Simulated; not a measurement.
# SnMnNi2, PBEsol: a self-consistent calculation at fixed positions

Program: an electronic-structure code (development build), plane waves with its own PAW datasets. The cell is a slab in vacuum. It was generated, and needn't be a real material.

## Input

Lengths are in Å, energies in eV and positions fractional. Keys for the starting density, mixing and convergence are left out.

```yaml
crystal:
  lattice:
    - [4.352303, 0.0, 0.0]
    - [-2.161864, 3.862134, 0.0]
    - [0.0, 0.0, 19.71174711]
  atoms:
    - { symbol: Sn, position: [0.299352, 0.695525, 0.51671271] }
    - { symbol: Mn, position: [0.986856, 0.088747, 0.43121495] }
    - { symbol: Ni, position: [0.566637, 0.375824, 0.47914596] }
    - { symbol: Ni, position: [0.896193, 0.991364, 0.56878505] }
kpoints:
  mp_grid: { grid: [5, 5, 1], shift: [0.0, 0.0, 0.0] }
magnetization:
  spin_polarized: false
scf:
  occupations: { method: fermi_dirac }
  lower_state_search: "off"
hamiltonian:
  pseudopotentials: { kind: paw }
  xc: pbesol
efield:
  axis: 3
  dipole_correction: true
  amplitude: 0.195
basis:
  ecutwfc: 420
```

## Result

- Free energy: -21421.8227 eV per cell, -5355.4557 eV per atom (its zero depends on the PAW datasets)
- Energy extrapolated to zero smearing: -21421.5940 eV per cell
- Valence electrons: 65
- k-points at the start of the run: 13
- Spin: not polarised

Electrons near each atom are the smooth valence density's integral over a sphere (radii in Å: Sn 1.40, Mn 1.40, Ni 1.38). The spheres may overlap, only waves up to 11 Å⁻¹ are summed, and the values aren't ionic charges.

| Atom | Electrons |
|---|---|
| Sn 1 | 12.34 |
| Mn 2 | 14.00 |
| Ni 3 | 17.55 |
| Ni 4 | 17.23 |

Long-wave Fourier components of the smooth valence density, as its integral over the cell times exp(-iG·r), in electrons:

| h k l | d, Å | Re | Im |
|---|---|---|---|
| 0 0 1 | 19.712 | -61.1 | 0.35 |
| 0 0 2 | 9.856 | 50.5 | -0.52 |
| 0 0 3 | 6.571 | -35.6 | 0.32 |
| 0 0 4 | 4.928 | 19.7 | 0.38 |
| 0 0 5 | 3.942 | -5.67 | -1.59 |
| 0 1 0 | 3.862 | 10.9 | -6.78 |
| 1 0 0 | 3.798 | 6.72 | 6.86 |
| 0 1 1 | 3.790 | -13.9 | 9.42 |
| 0 1 -1 | 3.790 | -3.45 | 3.08 |
| 1 -1 0 | 3.786 | 19.4 | 7.22 |
| 1 0 1 | 3.729 | -6.37 | -4.37 |
| 1 0 -1 | 3.729 | -3.10 | -7.56 |
| 1 -1 1 | 3.718 | -20.4 | -6.12 |
| 1 -1 -1 | 3.718 | -14.3 | -5.62 |

This state isn't known to be the ground state.
